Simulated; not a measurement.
# Fe4Gd2, PBE: a self-consistent calculation at fixed positions

Program: an electronic-structure code (development build), plane waves with its own PAW datasets. The cell is a known structure type with other elements put in, at an estimated volume. It was generated, and needn't be a real material.

## Input

Lengths are in Å, energies in eV and positions fractional. Keys for the starting density, mixing and convergence are left out.

```yaml
crystal:
  lattice:
    - [0.0, 3.682975, 3.682975]
    - [3.682975, 0.0, 3.682975]
    - [3.682975, 3.682975, 0.0]
  atoms:
    - { symbol: Fe, position: [0.625, 0.625, 0.625], spin: 4.0 }
    - { symbol: Fe, position: [0.125, 0.625, 0.625], spin: 4.0 }
    - { symbol: Fe, position: [0.625, 0.625, 0.125], spin: 4.0 }
    - { symbol: Fe, position: [0.625, 0.125, 0.625], spin: 4.0 }
    - { symbol: Gd, position: [0.0, 0.0, 0.0], spin: 7.0 }
    - { symbol: Gd, position: [0.25, 0.25, 0.25], spin: 7.0 }
kpoints:
  mp_grid: { grid: [4, 4, 4], shift: [0.0, 0.0, 0.0] }
magnetization:
  spin_polarized: true
scf:
  occupations: { method: gaussian, width: 0.0499 }
hamiltonian:
  pseudopotentials: { kind: paw }
  xc: pbe
basis:
  ecutwfc: 420
```

## Result

- Free energy: -36586.8585 eV per cell, -6097.8097 eV per atom (its zero depends on the PAW datasets)
- Energy extrapolated to zero smearing: -36586.8533 eV per cell
- Valence electrons: 100
- k-points at the start of the run: 8
- Spin: collinear
- Total spin moment of the cell: about 7.2 μB

Electrons near each atom are the smooth valence density's integral over a sphere (radii in Å: Fe 1.40, Gd 1.40). The spheres may overlap, only waves up to 11 Å⁻¹ are summed, and the values aren't ionic charges. The spin moments are the program's own, from other spheres that don't overlap.

| Atom | Electrons | Spin moment, μB |
|---|---|---|
| Fe 1 | 15.66 | -2.12 |
| Fe 2 | 15.66 | -2.12 |
| Fe 3 | 15.66 | -2.12 |
| Fe 4 | 15.66 | -2.12 |
| Gd 5 | 15.92 | 7.30 |
| Gd 6 | 15.92 | 7.30 |

Long-wave Fourier components of the smooth valence density, as its integral over the cell times exp(-iG·r), in electrons:

| h k l | d, Å | Re | Im |
|---|---|---|---|
| 0 1 0 | 4.253 | -5.66 | 5.66 |
| 1 0 0 | 4.253 | -5.66 | 5.66 |
| 1 1 1 | 4.253 | -5.66 | -5.66 |
| 0 0 1 | 4.253 | -5.66 | 5.66 |
| 1 1 2 | 2.604 | 18.1 | 0.00 |
| 1 2 1 | 2.604 | 18.1 | 0.00 |
| 1 -1 0 | 2.604 | 18.1 | 0.00 |
| 2 1 1 | 2.604 | 18.1 | 0.00 |
| 0 1 -1 | 2.604 | 18.1 | 0.00 |
| 1 0 -1 | 2.604 | 18.1 | 0.00 |
| 1 2 2 | 2.221 | 20.6 | -20.6 |
| 2 1 2 | 2.221 | 20.6 | -20.6 |
| 0 2 1 | 2.221 | 20.6 | 20.6 |
| 2 0 1 | 2.221 | 20.6 | 20.6 |

This state isn't known to be the ground state.
